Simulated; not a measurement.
# Tl2Nb2, r2SCAN: a self-consistent calculation at fixed positions

Program: an electronic-structure code (development build), plane waves with its own PAW datasets. The cell is a known structure type with other elements put in, then strained and with its atoms displaced. It was generated, and needn't be a real material.

## Input

Lengths are in Å, energies in eV and positions fractional. Keys for the starting density, mixing and convergence are left out.

```yaml
crystal:
  lattice:
    - [3.876705, 0.063814, 0.135178]
    - [1.848383, -5.53747, 0.151104]
    - [-0.154915, 0.067885, -4.681947]
  atoms:
    - { symbol: Tl, position: [0.422735, 0.187758, 0.780594] }
    - { symbol: Tl, position: [0.5611, 0.819812, 0.22556] }
    - { symbol: Nb, position: [0.117119, 0.728163, 0.762577] }
    - { symbol: Nb, position: [0.852293, 0.252078, 0.220045] }
kpoints:
  mp_grid: { grid: [5, 3, 4], shift: [0.0, 0.0, 0.0] }
magnetization:
  spin_polarized: false
scf:
  occupations: { method: fermi_dirac, width: 0.015 }
  lower_state_search: "off"
hamiltonian:
  pseudopotentials: { kind: paw }
  xc: r2scan
basis:
  ecutwfc: 500
```

## Result

- Free energy: -32040.3756 eV per cell, -8010.0939 eV per atom (its zero depends on the PAW datasets)
- Energy extrapolated to zero smearing: -32040.3752 eV per cell
- Valence electrons: 52
- k-points at the start of the run: 31
- Spin: not polarised

Electrons near each atom are the smooth valence density's integral over a sphere (radii in Å: Tl 1.40, Nb 1.40). The spheres may overlap, only waves up to 11 Å⁻¹ are summed, and the values aren't ionic charges.

| Atom | Electrons |
|---|---|
| Tl 1 | 11.50 |
| Tl 2 | 11.46 |
| Nb 3 | 10.93 |
| Nb 4 | 10.99 |

Long-wave Fourier components of the smooth valence density, as its integral over the cell times exp(-iG·r), in electrons:

| h k l | d, Å | Re | Im |
|---|---|---|---|
| 0 1 0 | 5.565 | 6.97 | -0.30 |
| 0 0 1 | 4.672 | 5.96 | 0.06 |
| 1 0 0 | 3.693 | -4.28 | 0.30 |
| 0 1 -1 | 3.635 | 1.97 | 0.18 |
| 1 1 0 | 3.616 | -1.49 | 1.40 |
| 0 1 1 | 3.525 | 0.17 | -2.52 |
| 1 0 -1 | 2.978 | -16.3 | -0.89 |
| 1 1 -1 | 2.968 | 17.9 | 1.45 |
| 1 0 1 | 2.823 | 13.3 | 1.65 |
| 0 2 0 | 2.783 | -20.5 | -1.09 |
| 1 1 1 | 2.762 | -17.0 | -1.64 |
| 1 -1 0 | 2.724 | -8.96 | -0.28 |
| 1 2 0 | 2.633 | -4.83 | -1.89 |
| 0 2 -1 | 2.424 | -11.7 | 0.04 |

This state isn't known to be the ground state.
